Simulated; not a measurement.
# Ir2Tl6, revPBE with spin-orbit coupling: a self-consistent calculation at fixed positions

Program: an electronic-structure code (development build), plane waves with its own PAW datasets. The cell is a known structure type with other elements put in, at an estimated volume. It was generated, and needn't be a real material.

## Input

Lengths are in Å, energies in eV and positions fractional. Keys for the starting density, mixing and convergence are left out.

```yaml
crystal:
  lattice:
    - [6.29685376, 0.0, 0.0]
    - [-3.14842638, 5.45323503, 0.0]
    - [0.0, 0.0, 5.68682298]
  atoms:
    - { symbol: Ir, position: [0.0, 0.0, 0.0], spin: 1, spin_axis: [0.0, 0.0, 1.0] }
    - { symbol: Ir, position: [0.0, 0.0, 0.5], spin: 1, spin_axis: [0.0, 0.0, 1.0] }
    - { symbol: Tl, position: [0.3107, 0.3107, 0.25] }
    - { symbol: Tl, position: [0.0, 0.3107, 0.75] }
    - { symbol: Tl, position: [0.6893, 0.0, 0.25] }
    - { symbol: Tl, position: [0.6893, 0.6893, 0.75] }
    - { symbol: Tl, position: [0.0, 0.6893, 0.25] }
    - { symbol: Tl, position: [0.3107, 0.0, 0.75] }
kpoints:
  mp_grid: { grid: [4, 4, 3], shift: [0.0, 0.0, 0.0] }
magnetization:
  noncollinear: true
  spin_orbit: true
scf:
  occupations: { method: fermi_dirac }
hamiltonian:
  pseudopotentials: { kind: paw_fr }
  xc: revpbe
basis:
  ecutwfc: 420
```

## Result

- Free energy: -92885.9707 eV per cell, -11610.7463 eV per atom (its zero depends on the PAW datasets)
- Energy extrapolated to zero smearing: -92885.9149 eV per cell
- Valence electrons: 112
- k-points at the start of the run: 8
- Spin: spinor wavefunctions, with every site's spin moment under 0.01 μB

Electrons near each atom are the smooth valence density's integral over a sphere (radii in Å: Ir 1.40, Tl 1.40). The spheres may overlap, only waves up to 11 Å⁻¹ are summed, and the values aren't ionic charges.

| Atom | Electrons |
|---|---|
| Ir 1 | 16.93 |
| Ir 2 | 16.93 |
| Tl 3 | 11.65 |
| Tl 4 | 11.65 |
| Tl 5 | 11.65 |
| Tl 6 | 11.65 |
| Tl 7 | 11.65 |
| Tl 8 | 11.65 |

Long-wave Fourier components of the smooth valence density, as its integral over the cell times exp(-iG·r), in electrons:

| h k l | d, Å | Re | Im |
|---|---|---|---|
| 0 1 0 | 5.453 | 34.0 | 0.00 |
| 1 0 0 | 5.453 | 34.0 | 0.00 |
| 1 -1 0 | 5.453 | 34.0 | 0.00 |
| 2 -1 0 | 3.148 | -0.36 | 0.00 |
| 1 1 0 | 3.148 | -0.36 | 0.00 |
| 1 -2 0 | 3.148 | -0.36 | 0.00 |
| 0 0 2 | 2.843 | -19.7 | 0.00 |
| 2 -1 1 | 2.755 | -31.9 | 0.00 |
| 2 -1 -1 | 2.755 | 31.9 | 0.00 |
| 1 1 1 | 2.755 | 31.9 | 0.00 |
| 1 1 -1 | 2.755 | -31.9 | 0.00 |
| 1 -2 1 | 2.755 | 31.9 | 0.00 |
| 1 -2 -1 | 2.755 | -31.9 | 0.00 |
| 0 2 0 | 2.727 | 12.8 | 0.00 |

This state isn't known to be the ground state.
